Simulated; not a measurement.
# Ba3Zr4O9, RPBE: a self-consistent calculation at fixed positions

Program: an electronic-structure code (development build), plane waves with its own PAW datasets. The cell is a known structure type with other elements put in, at an estimated volume. It was generated, and needn't be a real material.

## Input

Lengths are in Å, energies in eV and positions fractional. Keys for the starting density, mixing and convergence are left out.

```yaml
crystal:
  lattice:
    - [2.893009, 5.010839, 0.0]
    - [-2.893009, 5.010839, 0.0]
    - [0.0, -3.340556, 7.946982]
  atoms:
    - { symbol: Ba, position: [0.0, 0.0, 0.0] }
    - { symbol: Ba, position: [0.1633, 0.1633, 0.4899] }
    - { symbol: Ba, position: [0.5767, 0.5767, 0.7301] }
    - { symbol: Zr, position: [0.429, 0.429, 0.287] }
    - { symbol: Zr, position: [0.8615, 0.8615, 0.5845] }
    - { symbol: Zr, position: [0.7425, 0.7425, 0.2275] }
    - { symbol: Zr, position: [0.2992, 0.2992, 0.8976] }
    - { symbol: O, position: [0.146, 0.015, 0.747] }
    - { symbol: O, position: [0.586, 0.146, 0.747] }
    - { symbol: O, position: [0.015, 0.586, 0.747] }
    - { symbol: O, position: [0.131, 0.564, 0.417] }
    - { symbol: O, position: [0.722, 0.131, 0.417] }
    - { symbol: O, position: [0.564, 0.722, 0.417] }
    - { symbol: O, position: [0.039, 0.44, 0.09] }
    - { symbol: O, position: [0.611, 0.039, 0.09] }
    - { symbol: O, position: [0.44, 0.611, 0.09] }
kpoints:
  mp_grid: { grid: [4, 4, 3], shift: [0.5, 0.5, 0.5] }
magnetization:
  spin_polarized: false
scf:
  occupations: { method: fermi_dirac }
  lower_state_search: "off"
hamiltonian:
  pseudopotentials: { kind: paw }
  xc: rpbe
basis:
  ecutwfc: 420
```

## Result

- Free energy: -39783.4125 eV per cell, -2486.4633 eV per atom (its zero depends on the PAW datasets)
- Energy extrapolated to zero smearing: -39783.2960 eV per cell
- Valence electrons: 132
- k-points at the start of the run: 24
- Spin: not polarised

Electrons near each atom are the smooth valence density's integral over a sphere (radii in Å: Ba 1.40, Zr 1.40, O 0.95). The spheres may overlap, only waves up to 11 Å⁻¹ are summed, and the values aren't ionic charges.

| Atom | Electrons |
|---|---|
| Ba 1 | 7.59 |
| Ba 2 | 7.60 |
| Ba 3 | 7.50 |
| Zr 4 | 10.46 |
| Zr 5 | 10.57 |
| Zr 6 | 10.43 |
| Zr 7 | 10.36 |
| O 8 | 5.77 |
| O 9 | 5.77 |
| O 10 | 5.77 |
| O 11 | 5.78 |
| O 12 | 5.78 |
| O 13 | 5.78 |
| O 14 | 5.73 |
| O 15 | 5.73 |
| O 16 | 5.73 |

Long-wave Fourier components of the smooth valence density, as its integral over the cell times exp(-iG·r), in electrons:

| h k l | d, Å | Re | Im |
|---|---|---|---|
| 0 0 1 | 7.947 | -3.33 | -1.94 |
| 0 1 0 | 4.904 | -3.32 | 2.45 |
| 1 1 -1 | 4.904 | -3.32 | -2.45 |
| 1 0 0 | 4.904 | -3.32 | 2.45 |
| 0 1 -1 | 4.619 | -10.1 | -18.9 |
| 1 1 0 | 4.619 | -10.1 | 18.9 |
| 1 0 -1 | 4.619 | -10.1 | -18.9 |
| 0 0 2 | 3.974 | -4.03 | 0.01 |
| 0 1 1 | 3.836 | 3.88 | 2.83 |
| 1 0 1 | 3.836 | 3.88 | 2.83 |
| 1 1 -2 | 3.836 | 3.88 | -2.83 |
| 0 1 -2 | 3.454 | -0.73 | 0.55 |
| 1 1 1 | 3.454 | -0.73 | -0.55 |
| 1 0 -2 | 3.454 | -0.73 | 0.55 |

This state isn't known to be the ground state.
